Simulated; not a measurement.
# Mo4Al5Nd2NO3, a composed functional: a self-consistent calculation at fixed positions

Program: an electronic-structure code (development build), plane waves with its own PAW datasets. The cell is a stack of two films. It was generated, and needn't be a real material.

## Input

Lengths are in Å, energies in eV and positions fractional. Keys for the starting density, mixing and convergence are left out.

```yaml
crystal:
  lattice:
    - [3.369739, 0.086224, -0.063554]
    - [-0.10244, -3.950574, 0.010675]
    - [-0.348897, -0.049327, 18.36331]
  atoms:
    - { symbol: Mo, position: [0.83188, 0.582405, 0.039639] }
    - { symbol: Mo, position: [0.883548, 0.593627, 0.177752] }
    - { symbol: Mo, position: [0.846291, 0.584215, 0.32775] }
    - { symbol: Mo, position: [0.840948, 0.614864, 0.478995] }
    - { symbol: Al, position: [0.389709, 0.09744, 0.105177] }
    - { symbol: Al, position: [0.362197, 0.082448, 0.253314] }
    - { symbol: Al, position: [0.335922, 0.07301, 0.401832] }
    - { symbol: Al, position: [0.350131, 0.118721, 0.549148] }
    - { symbol: Nd, position: [0.426054, 0.071104, 0.688737] }
    - { symbol: "N", position: [0.899277, 0.582707, 0.680737] }
    - { symbol: O, position: [0.897444, 0.062389, 0.796899] }
    - { symbol: O, position: [0.409703, 0.546091, 0.797511] }
    - { symbol: Al, position: [0.917355, 0.559289, 0.799652] }
    - { symbol: O, position: [0.919591, 0.596533, 0.923298] }
    - { symbol: Nd, position: [0.409276, 0.025749, 0.900308] }
kpoints:
  mp_grid: { grid: [5, 5, 1], shift: [0.0, 0.0, 0.0] }
magnetization:
  spin_polarized: false
scf:
  occupations: { method: fermi_dirac }
  lower_state_search: "off"
hamiltonian:
  pseudopotentials: { kind: paw }
  xc:
    exchange: { pbe: { weight: 1.0, kappa: 0.539, mu: 0.2162 } }
    correlation: pbe
basis:
  ecutwfc: 420
```

## Result

- Free energy: -39180.7517 eV per cell, -2612.0501 eV per atom (its zero depends on the PAW datasets)
- Energy extrapolated to zero smearing: -39180.1141 eV per cell
- Valence electrons: 122
- k-points at the start of the run: 13
- Spin: not polarised

Electrons near each atom are the smooth valence density's integral over a sphere (radii in Å: Mo 1.40, Al 1.40, Nd 1.40, N 1.02, O 0.95). The spheres may overlap, only waves up to 11 Å⁻¹ are summed, and the values aren't ionic charges.

| Atom | Electrons |
|---|---|
| Mo 1 | 12.52 |
| Mo 2 | 12.59 |
| Mo 3 | 12.47 |
| Mo 4 | 12.39 |
| Al 5 | 2.15 |
| Al 6 | 2.14 |
| Al 7 | 2.12 |
| Al 8 | 2.13 |
| Nd 9 | 11.60 |
| N 10 | 4.65 |
| O 11 | 5.74 |
| O 12 | 5.92 |
| Al 13 | 4.36 |
| O 14 | 5.64 |
| Nd 15 | 11.58 |

Long-wave Fourier components of the smooth valence density, as its integral over the cell times exp(-iG·r), in electrons:

| h k l | d, Å | Re | Im |
|---|---|---|---|
| 0 0 1 | 18.353 | 9.86 | 6.90 |
| 0 0 2 | 9.177 | -6.93 | 8.47 |
| 0 0 3 | 6.118 | -1.62 | -7.00 |
| 0 0 4 | 4.588 | 2.16 | 9.02 |
| 0 1 0 | 3.947 | -21.0 | 18.8 |
| 0 1 1 | 3.862 | 11.2 | 22.4 |
| 0 1 -1 | 3.855 | -11.2 | -20.5 |
| 0 0 5 | 3.671 | -15.2 | -2.27 |
| 0 1 2 | 3.631 | -7.87 | 8.70 |
| 0 1 -2 | 3.620 | -4.50 | 3.90 |
| 1 0 0 | 3.365 | 12.7 | 22.8 |
| 1 0 -1 | 3.332 | -14.6 | 14.8 |
| 0 1 3 | 3.322 | 1.91 | 4.59 |
| 0 1 -3 | 3.311 | -0.48 | -9.29 |

This state isn't known to be the ground state.
